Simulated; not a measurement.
# CB4TbNi2LuCo3, r2SCAN: a self-consistent calculation at fixed positions

Program: an electronic-structure code (development build), plane waves with its own PAW datasets. The cell is a stack of two films. It was generated, and needn't be a real material.

## Input

Lengths are in Å, energies in eV and positions fractional. Keys for the starting density, mixing and convergence are left out.

```yaml
crystal:
  lattice:
    - [5.579513, -0.003181, -0.084656]
    - [0.561448, 3.056553, -0.042971]
    - [-0.132518, -0.090371, 8.431139]
  atoms:
    - { symbol: C, position: [0.87183, 0.835426, 0.040385] }
    - { symbol: B, position: [0.158019, 0.689413, 0.100121] }
    - { symbol: B, position: [0.421864, 0.079509, 0.415958] }
    - { symbol: Tb, position: [0.776861, 0.390493, 0.258494] }
    - { symbol: Ni, position: [0.233708, 0.670825, 0.382001] }
    - { symbol: Ni, position: [0.336595, 0.12655, 0.149141] }
    - { symbol: Lu, position: [0.444209, 0.057083, 0.879848] }
    - { symbol: B, position: [0.440496, 0.064401, 0.578844] }
    - { symbol: B, position: [0.944725, 0.061794, 0.722058] }
    - { symbol: Co, position: [0.694208, 0.548477, 0.657118] }
    - { symbol: Co, position: [0.201658, 0.554197, 0.661267] }
    - { symbol: Co, position: [0.948823, 0.557124, 0.872082] }
kpoints:
  mp_grid: { grid: [4, 6, 2], shift: [0.5, 0.5, 0.0] }
magnetization:
  spin_polarized: false
scf:
  occupations: { method: cold, width: 0.096 }
hamiltonian:
  pseudopotentials: { kind: paw }
  xc: r2scan
basis:
  ecutwfc: 500
```

## Result

- Free energy: -52653.6522 eV per cell, -4387.8043 eV per atom (its zero depends on the PAW datasets)
- Energy extrapolated to zero smearing: -52653.6525 eV per cell
- Valence electrons: 147
- k-points at the start of the run: 24
- Spin: not polarised

Electrons near each atom are the smooth valence density's integral over a sphere (radii in Å: C 1.06, B 1.15, Tb 1.40, Ni 1.38, Lu 1.40, Co 1.39). The spheres may overlap, only waves up to 11 Å⁻¹ are summed, and the values aren't ionic charges.

| Atom | Electrons |
|---|---|
| C 1 | 4.07 |
| B 2 | 3.31 |
| B 3 | 3.66 |
| Tb 4 | 16.91 |
| Ni 5 | 18.13 |
| Ni 6 | 18.39 |
| Lu 7 | 23.15 |
| B 8 | 3.49 |
| B 9 | 3.06 |
| Co 10 | 17.07 |
| Co 11 | 17.21 |
| Co 12 | 17.87 |

Long-wave Fourier components of the smooth valence density, as its integral over the cell times exp(-iG·r), in electrons:

| h k l | d, Å | Re | Im |
|---|---|---|---|
| 0 0 1 | 8.427 | 8.02 | 12.2 |
| 1 0 0 | 5.487 | -9.27 | -18.4 |
| 1 0 -1 | 4.655 | 2.38 | 2.93 |
| 1 0 1 | 4.543 | -10.3 | 2.96 |
| 0 0 2 | 4.213 | -25.4 | 6.33 |
| 1 0 -2 | 3.385 | -5.73 | -12.4 |
| 1 0 2 | 3.300 | 1.06 | -7.04 |
| 0 1 0 | 3.056 | -21.0 | 2.79 |
| 1 1 0 | 2.901 | -26.0 | -1.38 |
| 0 1 -1 | 2.894 | 36.2 | -4.71 |
| 0 1 1 | 2.853 | 14.1 | -26.2 |
| 0 0 3 | 2.809 | 3.31 | 16.3 |
| 1 1 -1 | 2.773 | -28.4 | 17.3 |
| 2 0 0 | 2.743 | -24.2 | 19.3 |

This state isn't known to be the ground state.
